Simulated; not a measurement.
# FTiPt, a composed functional: a self-consistent calculation at fixed positions

Program: an electronic-structure code (development build), plane waves with its own PAW datasets. The cell is a known structure type with other elements put in, then strained and with its atoms displaced. It was generated, and needn't be a real material.

## Input

Lengths are in Å, energies in eV and positions fractional. Keys for the starting density, mixing and convergence are left out.

```yaml
crystal:
  lattice:
    - [-0.008114, 2.718572, 2.722113]
    - [2.719372, -0.006741, 2.720739]
    - [2.725203, 2.72303, -0.012572]
  atoms:
    - { symbol: F, position: [0.501266, 0.495667, 0.565534] }
    - { symbol: Ti, position: [0.954143, 0.03392, 0.990329] }
    - { symbol: Pt, position: [0.238022, 0.220647, 0.251307] }
kpoints:
  mp_grid: { grid: [6, 6, 6], shift: [0.5, 0.5, 0.0] }
magnetization:
  spin_polarized: false
scf:
  occupations: { method: fermi_dirac }
  lower_state_search: "off"
hamiltonian:
  pseudopotentials: { kind: paw }
  xc: { exchange: { slater: 0.24, pbe: 0.76 }, correlation: lyp }
basis:
  ecutwfc: 420
```

## Result

- Free energy: -15704.8072 eV per cell, -5234.9357 eV per atom (its zero depends on the PAW datasets)
- Energy extrapolated to zero smearing: -15704.7668 eV per cell
- Valence electrons: 37
- k-points at the start of the run: 108
- Spin: not polarised

Electrons near each atom are the smooth valence density's integral over a sphere (radii in Å: F 0.96, Ti 1.40, Pt 1.40). The spheres may overlap, only waves up to 11 Å⁻¹ are summed, and the values aren't ionic charges.

| Atom | Electrons |
|---|---|
| F 1 | 6.73 |
| Ti 2 | 11.64 |
| Pt 3 | 17.53 |

Long-wave Fourier components of the smooth valence density, as its integral over the cell times exp(-iG·r), in electrons:

| h k l | d, Å | Re | Im |
|---|---|---|---|
| 0 0 1 | 3.157 | 2.42 | -8.77 |
| 1 0 0 | 3.150 | 2.64 | -9.19 |
| 0 1 0 | 3.148 | 4.02 | -12.9 |
| 1 1 1 | 3.137 | -0.39 | 14.2 |
| 1 1 0 | 2.728 | 2.33 | -1.92 |
| 0 1 1 | 2.726 | 1.73 | -4.63 |
| 1 0 1 | 2.724 | 1.18 | -0.38 |
| 1 0 -1 | 1.933 | 14.0 | 3.05 |
| 0 1 -1 | 1.931 | 13.9 | 1.51 |
| 1 -1 0 | 1.928 | 13.9 | 1.45 |
| 1 1 2 | 1.926 | 13.0 | -0.39 |
| 2 1 1 | 1.924 | 13.3 | 2.33 |
| 1 2 1 | 1.923 | 13.6 | 0.81 |
| 1 1 -1 | 1.649 | 1.81 | -5.34 |

This state isn't known to be the ground state.
